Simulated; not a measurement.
# CuO2Ca2Cl2, r2SCAN with spin-orbit coupling: a self-consistent calculation at fixed positions

Program: an electronic-structure code (development build), plane waves with its own PAW datasets. The cell is strained, with displaced atoms. It was generated, and needn't be a real material.

## Input

Lengths are in Å, energies in eV and positions fractional. Keys for the starting density, mixing and convergence are left out.

```yaml
crystal:
  lattice:
    - [-0.060555, 3.822348, 0.029917]
    - [3.99272, -0.060555, -0.008076]
    - [1.981724, 1.822955, -7.648937]
  atoms:
    - { symbol: Cu, position: [0.971127, 0.975648, 0.018381], spin: 1, spin_axis: [0.24438, 0.22481, -0.94326] }
    - { symbol: O, position: [0.480941, 0.989159, 0.003795] }
    - { symbol: O, position: [0.022893, 0.487236, 0.998747] }
    - { symbol: Ca, position: [0.377885, 0.406641, 0.210637] }
    - { symbol: Ca, position: [0.616385, 0.611997, 0.787173] }
    - { symbol: Cl, position: [0.17411, 0.173365, 0.639171] }
    - { symbol: Cl, position: [0.803969, 0.811148, 0.356434] }
kpoints:
  mp_grid: { grid: [5, 5, 3], shift: [0.5, 0.5, 0.0] }
magnetization:
  noncollinear: true
  spin_orbit: true
scf:
  occupations: { method: fermi_dirac }
hamiltonian:
  pseudopotentials: { kind: paw_fr }
  xc: r2scan
basis:
  ecutwfc: 500
```

## Result

- Free energy: -13585.9558 eV per cell, -1940.8508 eV per atom (its zero depends on the PAW datasets)
- Energy extrapolated to zero smearing: -13585.9400 eV per cell
- Valence electrons: 65
- k-points at the start of the run: 75
- Spin: spinor wavefunctions
- Total spin moment of the cell: about (0.1, 0.1, -0.3) μB

Electrons near each atom are the smooth valence density's integral over a sphere (radii in Å: Cu 1.40, O 0.95, Ca 1.40, Cl 1.28). The spheres may overlap, only waves up to 11 Å⁻¹ are summed, and the values aren't ionic charges. The spin moments are the program's own, under a smooth weight round each atom that overlaps its neighbours', so an atom can show some of a neighbour's spin and they needn't add up to the total.

| Atom | Electrons | Spin moment (x, y, z), μB |
|---|---|---|
| Cu 1 | 19.12 | 0.05, 0.05, -0.20 |
| O 2 | 5.71 | 0.01, 0.01, -0.04 |
| O 3 | 5.69 | 0.01, 0.01, -0.04 |
| Ca 4 | 8.43 | 0.00, 0.00, 0.00 |
| Ca 5 | 8.36 | 0.00, 0.00, 0.00 |
| Cl 6 | 6.26 | 0.00, 0.00, 0.00 |
| Cl 7 | 6.28 | 0.00, 0.00, 0.00 |

Long-wave Fourier components of the smooth valence density, as the integral over the cell of the density times exp(-iG·r), in electrons:

| h k l | d, Å | Re | Im |
|---|---|---|---|
| 0 0 1 | 7.659 | 25.8 | -2.25 |
| 0 1 1 | 3.866 | 9.68 | 1.19 |
| 0 1 0 | 3.859 | 8.97 | 3.18 |
| 0 0 2 | 3.830 | 12.1 | -4.02 |
| 1 0 0 | 3.720 | 9.44 | 1.56 |
| 1 0 1 | 3.694 | 8.87 | -0.05 |
| 0 1 2 | 3.150 | 12.3 | -2.31 |
| 0 1 -1 | 3.139 | 11.4 | 3.45 |
| 1 0 -1 | 3.082 | 12.4 | 2.59 |
| 1 0 2 | 3.037 | 11.2 | -2.21 |
| 1 -1 0 | 2.804 | 22.3 | 2.09 |
| 1 1 1 | 2.718 | 21.3 | 3.02 |
| 1 -1 -1 | 2.645 | 2.97 | 2.70 |
| 1 -1 1 | 2.621 | 5.32 | -0.24 |

This state isn't known to be the ground state.
